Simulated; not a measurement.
# Mo4Sr2Si4, HSE06: a self-consistent calculation at fixed positions

Program: an electronic-structure code (development build), plane waves with its own PAW datasets. The cell is a known structure type with other elements put in, at an estimated volume. It was generated, and needn't be a real material.

## Input

Lengths are in Å, energies in eV and positions fractional. Keys for the starting density, mixing and convergence are left out.

```yaml
crystal:
  lattice:
    - [1.931503, 3.345459, 0.0]
    - [-1.931503, 3.345459, 0.0]
    - [0.0, 0.0, 16.569331]
  atoms:
    - { symbol: Mo, position: [0.33333, 0.33334, 0.1736] }
    - { symbol: Mo, position: [0.66667, 0.66666, 0.6736] }
    - { symbol: Mo, position: [0.33333, 0.33334, 0.3264] }
    - { symbol: Mo, position: [0.66667, 0.66666, 0.8264] }
    - { symbol: Sr, position: [0.0, 0.0, 0.0] }
    - { symbol: Sr, position: [0.0, 0.0, 0.5] }
    - { symbol: Si, position: [0.33333, 0.33334, 0.60916] }
    - { symbol: Si, position: [0.66667, 0.66666, 0.10916] }
    - { symbol: Si, position: [0.33333, 0.33334, 0.89084] }
    - { symbol: Si, position: [0.66667, 0.66666, 0.39084] }
kpoints:
  mp_grid: { grid: [3, 3, 1], shift: [0, 0, 0] }
magnetization:
  spin_polarized: false
scf:
  occupations: { method: fermi_dirac, width: 0.0183 }
hamiltonian:
  pseudopotentials: { kind: paw }
  xc: hse06
basis:
  ecutwfc: 420
```

## Result

The hybrid ran on the mesh above. Its free energy and density were then corrected to a 5×5×1 mesh, by adding the change that a PBE run showed between the two meshes.

- Free energy: -29462.8869 eV per cell, -2946.2887 eV per atom (its zero depends on the PAW datasets)
- Valence electrons: 92
- k-points at the start of the run: 3
- Spin: not polarised

Electrons near each atom are the smooth valence density's integral over a sphere (radii in Å: Mo 1.40, Sr 1.40, Si 1.40). The spheres may overlap, only waves up to 11 Å⁻¹ are summed, and the values aren't ionic charges.

| Atom | Electrons |
|---|---|
| Mo 1 | 12.61 |
| Mo 2 | 12.61 |
| Mo 3 | 12.61 |
| Mo 4 | 12.61 |
| Sr 5 | 8.28 |
| Sr 6 | 8.28 |
| Si 7 | 3.70 |
| Si 8 | 3.70 |
| Si 9 | 3.70 |
| Si 10 | 3.70 |

Long-wave Fourier components of the smooth valence density, as its integral over the cell times exp(-iG·r), in electrons:

| h k l | d, Å | Re | Im |
|---|---|---|---|
| 0 0 2 | 8.285 | -9.12 | 0.00 |
| 0 0 4 | 4.142 | -8.75 | 0.00 |
| 1 0 0 | 3.345 | -9.50 | 0.00 |
| 0 1 0 | 3.345 | -9.50 | 0.00 |
| 1 1 0 | 3.345 | -9.50 | 0.00 |
| 1 0 1 | 3.279 | -22.6 | 0.00 |
| 1 0 -1 | 3.279 | 22.6 | 0.00 |
| 0 1 1 | 3.279 | -22.6 | 0.00 |
| 0 1 -1 | 3.279 | 22.6 | 0.00 |
| 1 1 1 | 3.279 | 22.6 | 0.00 |
| 1 1 -1 | 3.279 | -22.6 | 0.00 |
| 1 0 2 | 3.102 | 18.3 | 0.00 |
| 1 0 -2 | 3.102 | 18.3 | 0.00 |
| 0 1 2 | 3.102 | 18.3 | 0.00 |

This state isn't known to be the ground state.
